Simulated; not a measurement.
# O2Te6Na6P2, r2SCAN: a self-consistent calculation at fixed positions

Program: an electronic-structure code (development build), plane waves with its own PAW datasets. The cell is a known structure type with other elements put in, at an estimated volume. It was generated, and needn't be a real material.

## Input

Lengths are in Å, energies in eV and positions fractional. Keys for the starting density, mixing and convergence are left out.

```yaml
crystal:
  lattice:
    - [5.103347, 6.195759, 0.0]
    - [5.103347, -6.195759, 0.0]
    - [0.0, 0.0, -6.36656]
  atoms:
    - { symbol: O, position: [0.803, 0.197, 0.3886] }
    - { symbol: O, position: [0.197, 0.803, 0.8886] }
    - { symbol: Te, position: [0.6191, 0.3809, 0.7279] }
    - { symbol: Te, position: [0.3809, 0.6191, 0.2279] }
    - { symbol: Na, position: [0.315, 0.0834, 0.7505] }
    - { symbol: Na, position: [0.685, 0.9166, 0.2505] }
    - { symbol: Na, position: [0.9166, 0.685, 0.7505] }
    - { symbol: Na, position: [0.0834, 0.315, 0.2505] }
    - { symbol: Te, position: [0.6894, 0.9548, 0.7747] }
    - { symbol: Te, position: [0.3106, 0.0452, 0.2747] }
    - { symbol: Te, position: [0.0452, 0.3106, 0.7747] }
    - { symbol: Te, position: [0.9548, 0.6894, 0.2747] }
    - { symbol: P, position: [0.794, 0.206, 0.645] }
    - { symbol: P, position: [0.206, 0.794, 0.145] }
    - { symbol: Na, position: [0.3684, 0.6316, 0.7062] }
    - { symbol: Na, position: [0.6316, 0.3684, 0.2062] }
kpoints:
  mp_grid: { grid: [3, 3, 3], shift: [0.5, 0.5, 0.0] }
magnetization:
  spin_polarized: false
scf:
  occupations: { method: fermi_dirac }
  lower_state_search: "off"
hamiltonian:
  pseudopotentials: { kind: paw }
  xc: r2scan
basis:
  ecutwfc: 500
```

## Result

- Free energy: -53563.8106 eV per cell, -3347.7382 eV per atom (its zero depends on the PAW datasets)
- Energy extrapolated to zero smearing: -53563.8106 eV per cell
- Valence electrons: 172
- k-points at the start of the run: 8
- Spin: not polarised

Electrons near each atom are the smooth valence density's integral over a sphere (radii in Å: O 0.95, Te 1.40, Na 1.40, P 1.39). The spheres may overlap, only waves up to 11 Å⁻¹ are summed, and the values aren't ionic charges.

| Atom | Electrons |
|---|---|
| O 1 | 5.78 |
| O 2 | 5.78 |
| Te 3 | 14.42 |
| Te 4 | 14.42 |
| Na 5 | 8.27 |
| Na 6 | 8.27 |
| Na 7 | 8.27 |
| Na 8 | 8.27 |
| Te 9 | 14.43 |
| Te 10 | 14.43 |
| Te 11 | 14.43 |
| Te 12 | 14.43 |
| P 13 | 6.27 |
| P 14 | 6.27 |
| Na 15 | 8.23 |
| Na 16 | 8.23 |

Long-wave Fourier components of the smooth valence density, as its integral over the cell times exp(-iG·r), in electrons:

| h k l | d, Å | Re | Im |
|---|---|---|---|
| 0 1 0 | 7.878 | -1.53 | 0.00 |
| 1 0 0 | 7.878 | -1.53 | 0.00 |
| 1 -1 0 | 6.196 | -16.4 | 0.00 |
| 1 1 0 | 5.103 | 2.00 | 0.00 |
| 0 1 1 | 4.952 | 14.7 | 8.52 |
| 0 1 -1 | 4.952 | -14.7 | 8.52 |
| 1 0 1 | 4.952 | -14.7 | -8.52 |
| 1 0 -1 | 4.952 | 14.7 | -8.52 |
| 1 -1 1 | 4.440 | -6.55 | -0.24 |
| 1 -1 -1 | 4.440 | 6.55 | -0.24 |
| 0 2 0 | 3.939 | -11.9 | 0.00 |
| 2 0 0 | 3.939 | -11.9 | 0.00 |
| 1 -2 0 | 3.829 | -7.68 | 0.00 |
| 2 -1 0 | 3.829 | -7.68 | 0.00 |

This state isn't known to be the ground state.
